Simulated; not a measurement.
# P2Rh2Ba, RPBE: a self-consistent calculation at fixed positions

Program: an electronic-structure code (development build), plane waves with its own PAW datasets. The cell is a known structure type with other elements put in, at an estimated volume. It was generated, and needn't be a real material.

## Input

Lengths are in Å, energies in eV and positions fractional. Keys for the starting density, mixing and convergence are left out.

```yaml
crystal:
  lattice:
    - [0.0, 3.98114893, 0.0]
    - [3.98114893, 0.0, 0.0]
    - [1.99057447, 1.99057447, -6.3419924]
  atoms:
    - { symbol: P, position: [0.3523, 0.3523, 0.2954] }
    - { symbol: P, position: [0.6477, 0.6477, 0.7046] }
    - { symbol: Rh, position: [0.75, 0.25, 0.5] }
    - { symbol: Rh, position: [0.25, 0.75, 0.5] }
    - { symbol: Ba, position: [0.0, 0.0, 0.0] }
kpoints:
  mp_grid: { grid: [5, 5, 3], shift: [0.0, 0.0, 0.5] }
magnetization:
  spin_polarized: false
scf:
  occupations: { method: methfessel_paxton, width: 0.0255 }
  lower_state_search: "off"
hamiltonian:
  pseudopotentials: { kind: paw }
  xc: rpbe
basis:
  ecutwfc: 420
```

## Result

- Free energy: -20302.5922 eV per cell, -4060.5184 eV per atom (its zero depends on the PAW datasets)
- Energy extrapolated to zero smearing: -20302.5922 eV per cell
- Valence electrons: 54
- k-points at the start of the run: 24
- Spin: not polarised

Electrons near each atom are the smooth valence density's integral over a sphere (radii in Å: P 1.39, Rh 1.40, Ba 1.40). The spheres may overlap, only waves up to 11 Å⁻¹ are summed, and the values aren't ionic charges.

| Atom | Electrons |
|---|---|
| P 1 | 4.89 |
| P 2 | 4.89 |
| Rh 3 | 16.52 |
| Rh 4 | 16.52 |
| Ba 5 | 7.39 |

Long-wave Fourier components of the smooth valence density, as its integral over the cell times exp(-iG·r), in electrons:

| h k l | d, Å | Re | Im |
|---|---|---|---|
| 0 0 1 | 6.342 | -25.1 | 0.00 |
| 0 1 0 | 3.798 | 1.67 | 0.00 |
| 0 1 1 | 3.798 | 1.67 | 0.00 |
| 1 0 0 | 3.798 | 1.67 | 0.00 |
| 1 0 1 | 3.798 | 1.67 | 0.00 |
| 0 0 2 | 3.171 | 22.6 | 0.00 |
| 0 1 2 | 2.898 | 6.14 | 0.00 |
| 0 1 -1 | 2.898 | 6.14 | 0.00 |
| 1 0 2 | 2.898 | 6.14 | 0.00 |
| 1 0 -1 | 2.898 | 6.14 | 0.00 |
| 1 1 1 | 2.815 | -14.1 | 0.00 |
| 1 -1 0 | 2.815 | -14.2 | 0.00 |
| 1 1 0 | 2.573 | 20.4 | 0.00 |
| 1 1 2 | 2.573 | 20.4 | 0.00 |

This state isn't known to be the ground state.
